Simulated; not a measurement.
# AlNi2Mn, a composed functional: a self-consistent calculation at fixed positions

Program: an electronic-structure code (development build), plane waves with its own PAW datasets. The cell is a known structure type with other elements put in, then strained and with its atoms displaced. It was generated, and needn't be a real material.

## Input

Lengths are in Å, energies in eV and positions fractional. Keys for the starting density, mixing and convergence are left out.

```yaml
crystal:
  lattice:
    - [0.04425, 2.90579, 2.895917]
    - [2.873266, 0.009372, 2.930795]
    - [2.823899, 2.891301, 0.058739]
  atoms:
    - { symbol: Al, position: [0.991802, 0.01619, 0.968065] }
    - { symbol: Ni, position: [0.274201, 0.215504, 0.322915], spin: 2.0 }
    - { symbol: Ni, position: [0.780559, 0.716078, 0.750533], spin: 2.0 }
    - { symbol: Mn, position: [0.480061, 0.495212, 0.497123], spin: 4.5 }
kpoints:
  mp_grid: { grid: [3, 3, 3], shift: [0, 0, 0] }
magnetization:
  spin_polarized: true
scf:
  occupations: { method: fermi_dirac }
hamiltonian:
  pseudopotentials: { kind: paw }
  xc: { exchange: pbesol, correlation: pbesol, exx: { coeff: 0.159 } }
basis:
  ecutwfc: 420
```

## Result

The hybrid ran on the mesh above. Its free energy and density were then corrected to a 6×5×6 mesh, by adding the change that a PBEsol run showed between the two meshes.

- Free energy: -16022.0250 eV per cell, -4005.5062 eV per atom (its zero depends on the PAW datasets)
- Valence electrons: 54
- k-points at the start of the run: 14
- Spin: collinear
- Total spin moment of the cell: about 4.5 μB

Electrons near each atom are the smooth valence density's integral over a sphere (radii in Å: Al 1.40, Ni 1.38, Mn 1.40). The spheres may overlap, only waves up to 11 Å⁻¹ are summed, and the values aren't ionic charges. The spin moments are the program's own, from other spheres that don't overlap.

| Atom | Electrons | Spin moment, μB |
|---|---|---|
| Al 1 | 2.73 | -0.04 |
| Ni 2 | 18.14 | 0.47 |
| Ni 3 | 18.04 | 0.50 |
| Mn 4 | 14.71 | 3.55 |

Long-wave Fourier components of the smooth valence density, as the integral over the cell of the density times exp(-iG·r), in electrons:

| h k l | d, Å | Re | Im |
|---|---|---|---|
| 1 1 1 | 3.354 | -4.29 | -2.90 |
| 0 1 0 | 3.340 | -10.2 | -0.42 |
| 1 0 0 | 3.285 | -9.53 | -1.43 |
| 0 0 1 | 3.264 | -16.5 | 1.45 |
| 1 0 1 | 2.894 | -13.7 | 12.0 |
| 1 1 0 | 2.883 | -16.4 | 0.38 |
| 0 1 1 | 2.825 | -15.5 | 0.95 |
| 1 2 1 | 2.052 | 28.3 | 2.10 |
| 2 1 1 | 2.051 | 26.9 | -5.17 |
| 0 1 -1 | 2.034 | 26.1 | 9.04 |
| 1 -1 0 | 2.024 | 27.0 | -7.28 |
| 1 1 2 | 2.020 | 24.8 | -6.39 |
| 1 0 -1 | 1.986 | 27.3 | 2.00 |
| 2 2 1 | 1.755 | -9.64 | -1.62 |

This state isn't known to be the ground state. The atoms' spin moments are those before the correction to the finer mesh.
